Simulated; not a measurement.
# Si2CeRh2, a composed functional: a self-consistent calculation at fixed positions

Program: an electronic-structure code (development build), plane waves with its own PAW datasets. The cell is a known structure type with other elements put in, at an estimated volume. It was generated, and needn't be a real material.

## Input

Lengths are in Å, energies in eV and positions fractional. Keys for the starting density, mixing and convergence are left out.

```yaml
crystal:
  lattice:
    - [0.0, 4.069069, 0.0]
    - [4.069069, 0.0, 0.0]
    - [2.034534, 2.034534, -4.993626]
  atoms:
    - { symbol: Si, position: [0.362, 0.362, 0.276] }
    - { symbol: Si, position: [0.638, 0.638, 0.724] }
    - { symbol: Ce, position: [0.0, 0.0, 0.0] }
    - { symbol: Rh, position: [0.75, 0.25, 0.5] }
    - { symbol: Rh, position: [0.25, 0.75, 0.5] }
kpoints:
  mp_grid: { grid: [5, 5, 4], shift: [0.0, 0.0, 0.0] }
magnetization:
  spin_polarized: false
scf:
  occupations: { method: gaussian, width: 0.0278 }
  lower_state_search: "off"
hamiltonian:
  pseudopotentials: { kind: paw }
  xc: { exchange: { slater: 0.47, pbe: 0.53 }, correlation: pbe }
basis:
  ecutwfc: 420
```

## Result

- Free energy: -20340.8491 eV per cell, -4068.1698 eV per atom (its zero depends on the PAW datasets)
- Energy extrapolated to zero smearing: -20340.8470 eV per cell
- Valence electrons: 54
- k-points at the start of the run: 33
- Spin: not polarised

Electrons near each atom are the smooth valence density's integral over a sphere (radii in Å: Si 1.40, Ce 1.40, Rh 1.40). The spheres may overlap, only waves up to 11 Å⁻¹ are summed, and the values aren't ionic charges.

| Atom | Electrons |
|---|---|
| Si 1 | 4.02 |
| Si 2 | 4.02 |
| Ce 3 | 9.32 |
| Rh 4 | 16.73 |
| Rh 5 | 16.73 |

Long-wave Fourier components of the smooth valence density, as its integral over the cell times exp(-iG·r), in electrons:

| h k l | d, Å | Re | Im |
|---|---|---|---|
| 0 0 1 | 4.994 | -21.0 | 0.00 |
| 0 1 0 | 3.768 | 4.00 | 0.00 |
| 0 1 1 | 3.768 | 4.00 | 0.00 |
| 1 0 0 | 3.768 | 4.00 | 0.00 |
| 1 0 1 | 3.768 | 4.00 | 0.00 |
| 1 1 1 | 2.877 | -14.7 | 0.00 |
| 1 -1 0 | 2.877 | -14.7 | 0.00 |
| 0 1 2 | 2.577 | 4.42 | 0.00 |
| 1 0 2 | 2.577 | 4.42 | 0.00 |
| 0 1 -1 | 2.577 | 4.42 | 0.00 |
| 1 0 -1 | 2.577 | 4.42 | 0.00 |
| 0 0 2 | 2.497 | 19.7 | 0.00 |
| 1 1 0 | 2.493 | 20.6 | 0.00 |
| 1 1 2 | 2.493 | 20.6 | 0.00 |

This state isn't known to be the ground state.
